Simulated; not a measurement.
# F11NaZr2Cu, BLYP: a self-consistent calculation at fixed positions

Program: an electronic-structure code (development build), plane waves with its own PAW datasets. The cell is a known structure type with other elements put in, at an estimated volume. It was generated, and needn't be a real material.

## Input

Lengths are in Å, energies in eV and positions fractional. Keys for the starting density, mixing and convergence are left out.

```yaml
crystal:
  lattice:
    - [7.812554, 0.0, 0.0]
    - [-0.657419, 5.664577, 0.0]
    - [-2.145986, -1.884847, 5.087754]
  atoms:
    - { symbol: F, position: [0.3462, 0.7313, 0.6012] }
    - { symbol: F, position: [0.6538, 0.2687, 0.3988] }
    - { symbol: F, position: [0.0108, 0.3366, 0.3448] }
    - { symbol: F, position: [0.9892, 0.6634, 0.6552] }
    - { symbol: Na, position: [0.0, 0.0, 0.0] }
    - { symbol: F, position: [0.5, 0.5, 0.0] }
    - { symbol: F, position: [0.3136, 0.222, 0.519] }
    - { symbol: F, position: [0.6864, 0.778, 0.481] }
    - { symbol: Zr, position: [0.2311, 0.5042, 0.7359] }
    - { symbol: Zr, position: [0.7689, 0.4958, 0.2641] }
    - { symbol: F, position: [0.1106, 0.2627, 0.8416] }
    - { symbol: F, position: [0.8894, 0.7373, 0.1584] }
    - { symbol: F, position: [0.7144, 0.204, 0.9431] }
    - { symbol: F, position: [0.2856, 0.796, 0.0569] }
    - { symbol: Cu, position: [0.5, 0.0, 0.5] }
kpoints:
  mp_grid: { grid: [3, 4, 4], shift: [0.5, 0.5, 0.5] }
magnetization:
  spin_polarized: false
scf:
  occupations: { method: gaussian, width: 0.1046 }
  lower_state_search: "off"
hamiltonian:
  pseudopotentials: { kind: paw }
  xc: blyp
basis:
  ecutwfc: 420
```

## Result

- Free energy: -25453.6921 eV per cell, -1696.9128 eV per atom (its zero depends on the PAW datasets)
- Energy extrapolated to zero smearing: -25453.6579 eV per cell
- Valence electrons: 129
- k-points at the start of the run: 24
- Spin: not polarised

Electrons near each atom are the smooth valence density's integral over a sphere (radii in Å: F 0.96, Na 1.40, Zr 1.40, Cu 1.40). The spheres may overlap, only waves up to 11 Å⁻¹ are summed, and the values aren't ionic charges.

| Atom | Electrons |
|---|---|
| F 1 | 6.73 |
| F 2 | 6.73 |
| F 3 | 6.77 |
| F 4 | 6.77 |
| Na 5 | 8.33 |
| F 6 | 6.77 |
| F 7 | 6.71 |
| F 8 | 6.71 |
| Zr 9 | 10.47 |
| Zr 10 | 10.47 |
| F 11 | 6.75 |
| F 12 | 6.75 |
| F 13 | 6.72 |
| F 14 | 6.72 |
| Cu 15 | 17.98 |

Long-wave Fourier components of the smooth valence density, as its integral over the cell times exp(-iG·r), in electrons:

| h k l | d, Å | Re | Im |
|---|---|---|---|
| 1 0 0 | 7.046 | -5.88 | 0.00 |
| 1 0 -1 | 5.316 | -2.66 | 0.00 |
| 0 1 0 | 5.312 | -2.79 | 0.00 |
| 0 0 1 | 5.088 | -15.4 | 0.00 |
| 1 -1 0 | 4.847 | -15.1 | 0.00 |
| 0 1 -1 | 4.547 | -7.69 | 0.00 |
| 1 1 -1 | 4.147 | 57.4 | 0.00 |
| 1 1 0 | 3.818 | -9.62 | 0.00 |
| 2 0 -1 | 3.716 | -11.1 | 0.00 |
| 1 -1 1 | 3.561 | 4.45 | 0.00 |
| 2 0 0 | 3.523 | 5.86 | 0.00 |
| 1 0 1 | 3.489 | 43.9 | 0.00 |
| 1 -1 -1 | 3.460 | 37.8 | 0.00 |
| 2 -1 0 | 3.334 | 38.6 | 0.00 |

This state isn't known to be the ground state.
